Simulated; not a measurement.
# V2O2, PBE +U: a self-consistent calculation at fixed positions

Program: an electronic-structure code (development build), plane waves with its own PAW datasets. The cell is a known structure type with other elements put in, at an estimated volume. It was generated, and needn't be a real material.

## Input

Lengths are in Å, energies in eV and positions fractional. Keys for the starting density, mixing and convergence are left out.

```yaml
crystal:
  lattice:
    - [2.1569729, 2.1569729, 0.0]
    - [-2.1569729, 2.1569729, 0.0]
    - [0.0, 0.0, 4.3139458]
  atoms:
    - { symbol: V, position: [0.0, 0.0, 0.0], spin: 3.0 }
    - { symbol: V, position: [0.5, 0.5, 0.5], spin: -3.0 }
    - { symbol: O, position: [0.0, 0.0, 0.5] }
    - { symbol: O, position: [0.5, 0.5, 0.0] }
kpoints:
  mp_grid: { grid: [6, 6, 4], shift: [0.5, 0.5, 0.0] }
magnetization:
  spin_polarized: true
scf:
  occupations: { method: fermi_dirac }
hamiltonian:
  pseudopotentials: { kind: paw }
  xc: pbe
  hubbard:
    projectors: all-electron-ortho-atomic
    sites: [{ species: V, l: d, u_eff: 5.07 }]
basis:
  ecutwfc: 420
```

## Result

- Free energy: -6957.2357 eV per cell, -1739.3089 eV per atom (its zero depends on the PAW datasets)
- Energy extrapolated to zero smearing: -6957.2357 eV per cell
- Valence electrons: 38
- k-points at the start of the run: 18
- Spin: collinear
- Total spin moment of the cell: about 0.0 μB

Electrons near each atom are the smooth valence density's integral over a sphere (radii in Å: V 1.40, O 0.95). The spheres may overlap, only waves up to 11 Å⁻¹ are summed, and the values aren't ionic charges. The spin moments are the program's own, from other spheres that don't overlap.

| Atom | Electrons | Spin moment, μB |
|---|---|---|
| V 1 | 12.36 | 2.25 |
| V 2 | 12.36 | -2.25 |
| O 3 | 5.81 | -0.02 |
| O 4 | 5.81 | 0.02 |

Long-wave Fourier components of the smooth valence density, as its integral over the cell times exp(-iG·r), in electrons:

| h k l | d, Å | Re | Im |
|---|---|---|---|
| 0 1 1 | 2.491 | 6.71 | 0.00 |
| 0 1 -1 | 2.491 | 6.71 | 0.00 |
| 1 0 1 | 2.491 | 6.71 | 0.00 |
| 1 0 -1 | 2.491 | 6.71 | 0.00 |
| 0 0 2 | 2.157 | 19.4 | 0.00 |
| 1 1 0 | 2.157 | 19.4 | 0.00 |
| 1 -1 0 | 2.157 | 19.4 | 0.00 |
| 0 2 0 | 1.525 | 11.6 | 0.00 |
| 1 1 2 | 1.525 | 11.6 | 0.00 |
| 1 1 -2 | 1.525 | 11.6 | 0.00 |
| 1 -1 2 | 1.525 | 11.6 | 0.00 |
| 1 -1 -2 | 1.525 | 11.6 | 0.00 |
| 2 0 0 | 1.525 | 11.6 | 0.00 |
| 1 2 1 | 1.301 | 3.07 | 0.00 |

This state isn't known to be the ground state.
